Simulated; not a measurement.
# Ba4Sb4Zn2, a composed functional: a self-consistent calculation at fixed positions

Program: an electronic-structure code (development build), plane waves with its own PAW datasets. The cell is strained, with displaced atoms. It was generated, and needn't be a real material.

## Input

Lengths are in Å, energies in eV and positions fractional. Keys for the starting density, mixing and convergence are left out.

```yaml
crystal:
  lattice:
    - [0.110189, -0.056064, 6.797114]
    - [7.050089, -3.573908, 3.539404]
    - [6.993692, 3.679616, -3.315644]
  atoms:
    - { symbol: Ba, position: [0.261981, 0.095923, 0.63538] }
    - { symbol: Ba, position: [0.694063, 0.908694, 0.313472] }
    - { symbol: Ba, position: [0.235993, 0.656836, 0.09458] }
    - { symbol: Ba, position: [0.859423, 0.320438, 0.991208] }
    - { symbol: Sb, position: [0.263118, 0.824074, 0.395537] }
    - { symbol: Sb, position: [0.665873, 0.183957, 0.591914] }
    - { symbol: Sb, position: [0.155592, 0.427269, 0.810377] }
    - { symbol: Sb, position: [0.749838, 0.652482, 0.122896] }
    - { symbol: Zn, position: [0.223561, 0.478397, 0.497143] }
    - { symbol: Zn, position: [0.731548, 0.480196, 0.540924] }
kpoints:
  mp_grid: { grid: [2, 2, 2], shift: [0, 0, 0] }
magnetization:
  spin_polarized: false
scf:
  occupations: { method: fermi_dirac }
hamiltonian:
  pseudopotentials: { kind: paw }
  xc:
    exchange: pbe
    correlation: pbe
    exx: { coeff: 0.108, omega: 0.302 }
basis:
  ecutwfc: 420
```

## Result

The hybrid ran on the mesh above. Its free energy and density were then corrected to a 4×3×3 mesh, by adding the change that a PBE run showed between the two meshes.

- Free energy: -56397.4430 eV per cell, -5639.7443 eV per atom (its zero depends on the PAW datasets)
- Valence electrons: 124
- k-points at the start of the run: 8
- Spin: not polarised

Electrons near each atom are the smooth valence density's integral over a sphere (radii in Å: Ba 1.40, Sb 1.40, Zn 1.40). The spheres may overlap, only waves up to 11 Å⁻¹ are summed, and the values aren't ionic charges.

| Atom | Electrons |
|---|---|
| Ba 1 | 7.40 |
| Ba 2 | 7.42 |
| Ba 3 | 7.39 |
| Ba 4 | 7.39 |
| Sb 5 | 13.26 |
| Sb 6 | 13.25 |
| Sb 7 | 13.22 |
| Sb 8 | 13.25 |
| Zn 9 | 11.29 |
| Zn 10 | 11.28 |

Long-wave Fourier components of the smooth valence density, as its integral over the cell times exp(-iG·r), in electrons:

| h k l | d, Å | Re | Im |
|---|---|---|---|
| 0 1 1 | 7.019 | 27.5 | 0.83 |
| 0 0 1 | 6.444 | -22.8 | -0.34 |
| 0 1 0 | 6.364 | -24.7 | 1.30 |
| 1 1 0 | 6.194 | -5.54 | -0.80 |
| 1 0 -1 | 6.039 | 5.42 | 2.93 |
| 1 1 -1 | 4.982 | -5.94 | -1.23 |
| 1 0 0 | 4.899 | 2.12 | -1.21 |
| 1 2 0 | 4.088 | 21.8 | -0.09 |
| 1 1 1 | 4.083 | -20.3 | -11.3 |
| 1 0 -2 | 4.038 | -29.2 | -1.98 |
| 1 -1 -1 | 3.955 | 16.9 | 11.9 |
| 0 1 2 | 3.951 | -21.6 | 1.12 |
| 1 2 1 | 3.913 | -6.78 | 2.20 |
| 0 2 1 | 3.895 | -14.6 | 3.24 |

This state isn't known to be the ground state.
